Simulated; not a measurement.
# Rb4Cr2N6, a composed functional: a self-consistent calculation at fixed positions

Program: an electronic-structure code (development build), plane waves with its own PAW datasets. The cell is a known structure type with other elements put in, at an estimated volume. It was generated, and needn't be a real material.

## Input

Lengths are in Å, energies in eV and positions fractional. Keys for the starting density, mixing and convergence are left out.

```yaml
crystal:
  lattice:
    - [6.166119, 0.0, 0.0]
    - [2.770284, 5.791373, 0.0]
    - [2.687297, 1.079165, 6.570637]
  atoms:
    - { symbol: Rb, position: [0.34312, 0.05436, 0.80488] }
    - { symbol: Rb, position: [0.65688, 0.94564, 0.19512] }
    - { symbol: Rb, position: [0.08398, 0.68416, 0.67076] }
    - { symbol: Rb, position: [0.91602, 0.31584, 0.32924] }
    - { symbol: Cr, position: [0.35986, 0.55818, 0.18368] }
    - { symbol: Cr, position: [0.64014, 0.44182, 0.81632] }
    - { symbol: "N", position: [0.129, 0.8568, 0.2391] }
    - { symbol: "N", position: [0.871, 0.1432, 0.7609] }
    - { symbol: "N", position: [0.309, 0.4133, 0.9924] }
    - { symbol: "N", position: [0.691, 0.5867, 0.0076] }
    - { symbol: "N", position: [0.3997, 0.3369, 0.4122] }
    - { symbol: "N", position: [0.6003, 0.6631, 0.5878] }
kpoints:
  mp_grid: { grid: [4, 3, 3], shift: [0.0, 0.5, 0.0] }
magnetization:
  spin_polarized: false
scf:
  occupations: { method: fermi_dirac }
  lower_state_search: "off"
hamiltonian:
  pseudopotentials: { kind: paw }
  xc: { exchange: r2scan, correlation: pbe }
basis:
  ecutwfc: 500
```

## Result

- Free energy: -22181.1186 eV per cell, -1848.4265 eV per atom (its zero depends on the PAW datasets)
- Energy extrapolated to zero smearing: -22180.9778 eV per cell
- Valence electrons: 94
- k-points at the start of the run: 19
- Spin: not polarised

Electrons near each atom are the smooth valence density's integral over a sphere (radii in Å: Rb 1.40, Cr 1.40, N 1.02). The spheres may overlap, only waves up to 11 Å⁻¹ are summed, and the values aren't ionic charges.

| Atom | Electrons |
|---|---|
| Rb 1 | 7.52 |
| Rb 2 | 7.52 |
| Rb 3 | 7.53 |
| Rb 4 | 7.53 |
| Cr 5 | 14.09 |
| Cr 6 | 14.09 |
| N 7 | 4.59 |
| N 8 | 4.59 |
| N 9 | 4.64 |
| N 10 | 4.64 |
| N 11 | 4.62 |
| N 12 | 4.62 |

Long-wave Fourier components of the smooth valence density, as its integral over the cell times exp(-iG·r), in electrons:

| h k l | d, Å | Re | Im |
|---|---|---|---|
| 0 0 1 | 6.571 | 10.1 | 0.00 |
| 0 1 0 | 5.715 | -22.1 | 0.00 |
| 1 0 0 | 5.331 | -15.3 | 0.00 |
| 1 1 1 | 4.983 | 15.2 | 0.00 |
| 1 0 1 | 4.877 | -19.7 | 0.00 |
| 1 1 0 | 4.876 | 18.0 | 0.00 |
| 0 1 1 | 4.706 | -0.94 | 0.00 |
| 0 1 -1 | 4.003 | -9.82 | 0.00 |
| 1 0 -1 | 3.660 | 0.93 | 0.00 |
| 1 1 2 | 3.434 | -3.60 | 0.00 |
| 1 -1 0 | 3.341 | 7.98 | 0.00 |
| 1 1 -1 | 3.330 | -6.55 | 0.00 |
| 0 0 2 | 3.285 | -22.0 | 0.00 |
| 1 0 2 | 3.241 | -8.59 | 0.00 |

This state isn't known to be the ground state.
